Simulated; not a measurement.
# B3N6NaSr4, PBE: a self-consistent calculation at fixed positions

Program: an electronic-structure code (development build), plane waves with its own PAW datasets. The cell matches entry 8103450 of the Crystallography Open Database, at 1.030 times its volume per atom.

## Input

Lengths are in Å, energies in eV and positions fractional. Keys for the starting density, mixing and convergence are left out.

```yaml
crystal:
  lattice:
    - [-3.820969, 3.820969, 3.820969]
    - [3.820969, -3.820969, 3.820969]
    - [3.820969, 3.820969, -3.820969]
  atoms:
    - { symbol: B, position: [0.0, 0.5, 0.5] }
    - { symbol: B, position: [0.5, 0.0, 0.5] }
    - { symbol: B, position: [0.5, 0.5, 0.0] }
    - { symbol: "N", position: [0.0, 0.325, 0.325] }
    - { symbol: "N", position: [0.325, 0.0, 0.325] }
    - { symbol: "N", position: [0.0, 0.675, 0.675] }
    - { symbol: "N", position: [0.675, 0.0, 0.675] }
    - { symbol: "N", position: [0.325, 0.325, 0.0] }
    - { symbol: "N", position: [0.675, 0.675, 0.0] }
    - { symbol: Na, position: [0.0, 0.0, 0.0] }
    - { symbol: Sr, position: [0.5, 0.5, 0.5] }
    - { symbol: Sr, position: [0.5, 0.0, 0.0] }
    - { symbol: Sr, position: [0.0, 0.0, 0.5] }
    - { symbol: Sr, position: [0.0, 0.5, 0.0] }
kpoints:
  mp_grid: { grid: [4, 4, 4], shift: [0.5, 0.5, 0.5] }
magnetization:
  spin_polarized: false
scf:
  occupations: { method: fermi_dirac }
  lower_state_search: "off"
hamiltonian:
  pseudopotentials: { kind: paw }
  xc: pbe
basis:
  ecutwfc: 420
```

## Result

- Free energy: -18449.7616 eV per cell, -1317.8401 eV per atom (its zero depends on the PAW datasets)
- Energy extrapolated to zero smearing: -18449.7616 eV per cell
- Valence electrons: 88
- k-points at the start of the run: 6
- Spin: not polarised

Electrons near each atom are the smooth valence density's integral over a sphere (radii in Å: B 1.15, N 1.02, Na 1.40, Sr 1.40). The spheres may overlap, only waves up to 11 Å⁻¹ are summed, and the values aren't ionic charges.

| Atom | Electrons |
|---|---|
| B 1 | 4.45 |
| B 2 | 4.45 |
| B 3 | 4.45 |
| N 4 | 5.07 |
| N 5 | 5.07 |
| N 6 | 5.07 |
| N 7 | 5.07 |
| N 8 | 5.07 |
| N 9 | 5.07 |
| Na 10 | 8.46 |
| Sr 11 | 8.04 |
| Sr 12 | 8.04 |
| Sr 13 | 8.04 |
| Sr 14 | 8.04 |

Long-wave Fourier components of the smooth valence density, as its integral over the cell times exp(-iG·r), in electrons:

| h k l | d, Å | Re | Im |
|---|---|---|---|
| 0 0 1 | 5.404 | 6.66 | 0.00 |
| 0 1 0 | 5.404 | 6.66 | 0.00 |
| 0 1 -1 | 5.404 | 6.66 | 0.00 |
| 1 0 0 | 5.404 | 6.66 | 0.00 |
| 1 0 -1 | 5.404 | 6.66 | 0.00 |
| 1 -1 0 | 5.404 | 6.66 | 0.00 |
| 1 1 -1 | 3.821 | 0.52 | 0.00 |
| 1 -1 1 | 3.821 | 0.52 | 0.00 |
| 1 -1 -1 | 3.821 | 0.52 | 0.00 |
| 0 1 1 | 3.120 | -5.64 | 0.00 |
| 0 1 -2 | 3.120 | -5.64 | 0.00 |
| 0 2 -1 | 3.120 | -5.64 | 0.00 |
| 1 0 1 | 3.120 | -5.64 | 0.00 |
| 1 0 -2 | 3.120 | -5.64 | 0.00 |

This state isn't known to be the ground state.
